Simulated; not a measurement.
# Br4Rb2I2Pd, PBE: a self-consistent calculation at fixed positions

Program: an electronic-structure code (development build), plane waves with its own PAW datasets. The cell is strained, with displaced atoms. It was generated, and needn't be a real material.

## Input

Lengths are in Å, energies in eV and positions fractional. Keys for the starting density, mixing and convergence are left out.

```yaml
crystal:
  lattice:
    - [-4.08572, 4.140299, 4.597957]
    - [3.911069, -4.208133, 4.498398]
    - [4.186976, 4.30939, -4.661183]
  atoms:
    - { symbol: Br, position: [0.184315, 0.206869, 0.426736] }
    - { symbol: Br, position: [0.160312, 0.749514, 0.945173] }
    - { symbol: Br, position: [0.798822, 0.764101, 0.577145] }
    - { symbol: Br, position: [0.801822, 0.224468, 0.037858] }
    - { symbol: Rb, position: [0.233114, 0.723659, 0.461302] }
    - { symbol: Rb, position: [0.762072, 0.256871, 0.539834] }
    - { symbol: I, position: [0.382894, 0.348487, 0.049615] }
    - { symbol: I, position: [0.686304, 0.690243, 0.038528] }
    - { symbol: Pd, position: [0.015694, 0.987051, 0.011292] }
kpoints:
  mp_grid: { grid: [3, 3, 3], shift: [0.0, 0.0, 0.0] }
magnetization:
  spin_polarized: false
scf:
  occupations: { method: fermi_dirac }
  lower_state_search: "off"
hamiltonian:
  pseudopotentials: { kind: paw }
  xc: pbe
basis:
  ecutwfc: 420
```

## Result

- Free energy: -39673.4299 eV per cell, -4408.1589 eV per atom (its zero depends on the PAW datasets)
- Energy extrapolated to zero smearing: -39673.4077 eV per cell
- Valence electrons: 98
- k-points at the start of the run: 14
- Spin: not polarised

Electrons near each atom are the smooth valence density's integral over a sphere (radii in Å: Br 1.40, Rb 1.40, I 1.40, Pd 1.40). The spheres may overlap, only waves up to 11 Å⁻¹ are summed, and the values aren't ionic charges.

| Atom | Electrons |
|---|---|
| Br 1 | 6.08 |
| Br 2 | 6.27 |
| Br 3 | 6.05 |
| Br 4 | 6.05 |
| Rb 5 | 7.44 |
| Rb 6 | 7.44 |
| I 7 | 15.00 |
| I 8 | 14.99 |
| Pd 9 | 17.37 |

Long-wave Fourier components of the smooth valence density, as its integral over the cell times exp(-iG·r), in electrons:

| h k l | d, Å | Re | Im |
|---|---|---|---|
| 0 1 -1 | 6.232 | 8.25 | 0.69 |
| 1 0 -1 | 6.165 | 5.01 | -1.13 |
| 1 0 0 | 6.144 | 9.46 | 2.96 |
| 0 1 0 | 5.930 | 3.38 | 3.11 |
| 0 0 1 | 5.915 | 31.0 | -8.34 |
| 1 -1 0 | 5.774 | 31.5 | -5.68 |
| 1 1 -1 | 4.545 | 8.76 | 3.47 |
| 1 -1 1 | 4.224 | 34.9 | -13.3 |
| 1 -1 -1 | 4.046 | 32.1 | 2.83 |
| 1 1 -2 | 3.673 | 11.9 | -0.54 |
| 2 0 -1 | 3.603 | 15.9 | -0.27 |
| 0 2 -1 | 3.540 | 9.77 | 4.50 |
| 1 1 0 | 3.539 | 13.6 | 4.35 |
| 0 1 -2 | 3.531 | 7.13 | -1.56 |

This state isn't known to be the ground state.
